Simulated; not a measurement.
# Te8Pd4, LDA: a self-consistent calculation at fixed positions

Program: an electronic-structure code (development build), plane waves with its own PAW datasets. The cell is a known structure type with other elements put in, at an estimated volume. It was generated, and needn't be a real material.

## Input

Lengths are in Å, energies in eV and positions fractional. Keys for the starting density, mixing and convergence are left out.

```yaml
crystal:
  lattice:
    - [6.32973947, 0.0, 0.0]
    - [0.0, 6.32973947, 0.0]
    - [0.0, 0.0, 6.32973947]
  atoms:
    - { symbol: Te, position: [0.3729, 0.3729, 0.3729] }
    - { symbol: Te, position: [0.1271, 0.6271, 0.8729] }
    - { symbol: Te, position: [0.8729, 0.1271, 0.6271] }
    - { symbol: Te, position: [0.6271, 0.8729, 0.1271] }
    - { symbol: Te, position: [0.6271, 0.6271, 0.6271] }
    - { symbol: Te, position: [0.8729, 0.3729, 0.1271] }
    - { symbol: Te, position: [0.1271, 0.8729, 0.3729] }
    - { symbol: Te, position: [0.3729, 0.1271, 0.8729] }
    - { symbol: Pd, position: [0.0, 0.0, 0.0] }
    - { symbol: Pd, position: [0.5, 0.0, 0.5] }
    - { symbol: Pd, position: [0.5, 0.5, 0.0] }
    - { symbol: Pd, position: [0.0, 0.5, 0.5] }
kpoints:
  mp_grid: { grid: [3, 3, 3], shift: [0.0, 0.0, 0.0] }
magnetization:
  spin_polarized: false
scf:
  occupations: { method: gaussian, width: 0.255 }
  lower_state_search: "off"
hamiltonian:
  pseudopotentials: { kind: paw }
  xc: lda
basis:
  ecutwfc: 420
```

## Result

- Free energy: -81999.2155 eV per cell, -6833.2680 eV per atom (its zero depends on the PAW datasets)
- Energy extrapolated to zero smearing: -81999.1330 eV per cell
- Valence electrons: 200
- k-points at the start of the run: 4
- Spin: not polarised

Electrons near each atom are the smooth valence density's integral over a sphere (radii in Å: Te 1.40, Pd 1.40). The spheres may overlap, only waves up to 11 Å⁻¹ are summed, and the values aren't ionic charges.

| Atom | Electrons |
|---|---|
| Te 1 | 14.24 |
| Te 2 | 14.24 |
| Te 3 | 14.24 |
| Te 4 | 14.24 |
| Te 5 | 14.24 |
| Te 6 | 14.24 |
| Te 7 | 14.24 |
| Te 8 | 14.24 |
| Pd 9 | 17.66 |
| Pd 10 | 17.66 |
| Pd 11 | 17.66 |
| Pd 12 | 17.66 |

Long-wave Fourier components of the smooth valence density, as the integral over the cell of the density times exp(-iG·r), in electrons:

| h k l | d, Å | Re | Im |
|---|---|---|---|
| 1 1 1 | 3.655 | 23.7 | 0.00 |
| 1 1 -1 | 3.655 | 23.7 | 0.00 |
| 1 -1 1 | 3.655 | 23.7 | 0.00 |
| 1 -1 -1 | 3.655 | 23.7 | 0.00 |
| 0 0 2 | 3.165 | 46.4 | 0.00 |
| 0 2 0 | 3.165 | 46.4 | 0.00 |
| 2 0 0 | 3.165 | 46.4 | 0.00 |
| 0 2 1 | 2.831 | 50.9 | 0.00 |
| 0 2 -1 | 2.831 | -50.9 | 0.00 |
| 1 0 2 | 2.831 | 50.9 | 0.00 |
| 1 0 -2 | 2.831 | -50.9 | 0.00 |
| 2 1 0 | 2.831 | 50.9 | 0.00 |
| 2 -1 0 | 2.831 | -50.9 | 0.00 |
| 1 1 2 | 2.584 | -32.5 | 0.00 |

This state isn't known to be the ground state.
